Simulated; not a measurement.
# Sr2MoMgO6, r2SCAN +U: a self-consistent calculation at fixed positions

Program: an electronic-structure code (development build), plane waves with its own PAW datasets. The cell is disordered. It was generated, and needn't be a real material.

## Input

Lengths are in Å, energies in eV and positions fractional. Keys for the starting density, mixing and convergence are left out.

```yaml
crystal:
  lattice:
    - [5.442637, -1.287719, 0.379224]
    - [0.202072, 4.256009, 3.601564]
    - [0.906501, -1.156799, 4.806783]
  atoms:
    - { symbol: Sr, position: [0.777956, 0.63241, 0.921154] }
    - { symbol: Sr, position: [0.287367, 0.876734, 0.981837] }
    - { symbol: Mo, position: [0.452554, 0.489517, 0.610623] }
    - { symbol: Mg, position: [0.615056, 0.036548, 0.324916] }
    - { symbol: O, position: [0.255192, 0.123089, 0.283094] }
    - { symbol: O, position: [0.225076, 0.795381, 0.542373] }
    - { symbol: O, position: [0.255028, 0.38905, 0.344067] }
    - { symbol: O, position: [0.047328, 0.364276, 0.176109] }
    - { symbol: O, position: [0.012759, 0.502075, 0.530592] }
    - { symbol: O, position: [0.850153, 0.756297, 0.364679] }
kpoints:
  mp_grid: { grid: [4, 4, 4], shift: [0.5, 0.0, 0.5] }
magnetization:
  spin_polarized: false
scf:
  occupations: { method: fermi_dirac }
  lower_state_search: "off"
hamiltonian:
  pseudopotentials: { kind: paw }
  xc: r2scan
  hubbard:
    projectors: all-electron-ortho-atomic
    sites: [{ species: Mo, l: d, u_eff: 3.48 }]
basis:
  ecutwfc: 500
```

## Result

- Free energy: -17394.7523 eV per cell, -1739.4752 eV per atom (its zero depends on the PAW datasets)
- Energy extrapolated to zero smearing: -17394.6820 eV per cell
- Valence electrons: 80
- k-points at the start of the run: 32
- Spin: not polarised

Electrons near each atom are the smooth valence density's integral over a sphere (radii in Å: Sr 1.40, Mo 1.40, Mg 1.40, O 0.95). The spheres may overlap, only waves up to 11 Å⁻¹ are summed, and the values aren't ionic charges.

| Atom | Electrons |
|---|---|
| Sr 1 | 8.28 |
| Sr 2 | 8.29 |
| Mo 3 | 12.65 |
| Mg 4 | 9.28 |
| O 5 | 5.59 |
| O 6 | 5.68 |
| O 7 | 5.60 |
| O 8 | 5.57 |
| O 9 | 5.51 |
| O 10 | 5.65 |

Eigenvalues of the Hubbard occupation matrices (for one spin):

- Mo 3 4d: 0.14 0.22 0.54 0.88 0.90

Long-wave Fourier components of the smooth valence density, as its integral over the cell times exp(-iG·r), in electrons:

| h k l | d, Å | Re | Im |
|---|---|---|---|
| 1 0 0 | 5.167 | -3.14 | -11.3 |
| 0 1 0 | 4.807 | -9.82 | 6.96 |
| 0 1 1 | 4.429 | -2.75 | -10.7 |
| 0 0 1 | 4.161 | -14.5 | -12.4 |
| 1 -1 0 | 4.107 | 0.24 | -2.33 |
| 1 0 1 | 4.079 | 2.61 | -0.82 |
| 1 1 1 | 3.657 | 2.55 | 3.03 |
| 1 -1 -1 | 3.129 | -7.74 | -8.13 |
| 1 1 0 | 3.128 | -11.5 | 2.47 |
| 1 0 -1 | 2.770 | 3.83 | 7.53 |
| 0 2 1 | 2.766 | -5.88 | 0.70 |
| 1 -1 1 | 2.752 | 4.00 | -1.70 |
| 2 0 1 | 2.698 | -13.9 | 6.59 |
| 2 0 0 | 2.583 | -5.88 | 0.79 |

This state isn't known to be the ground state.
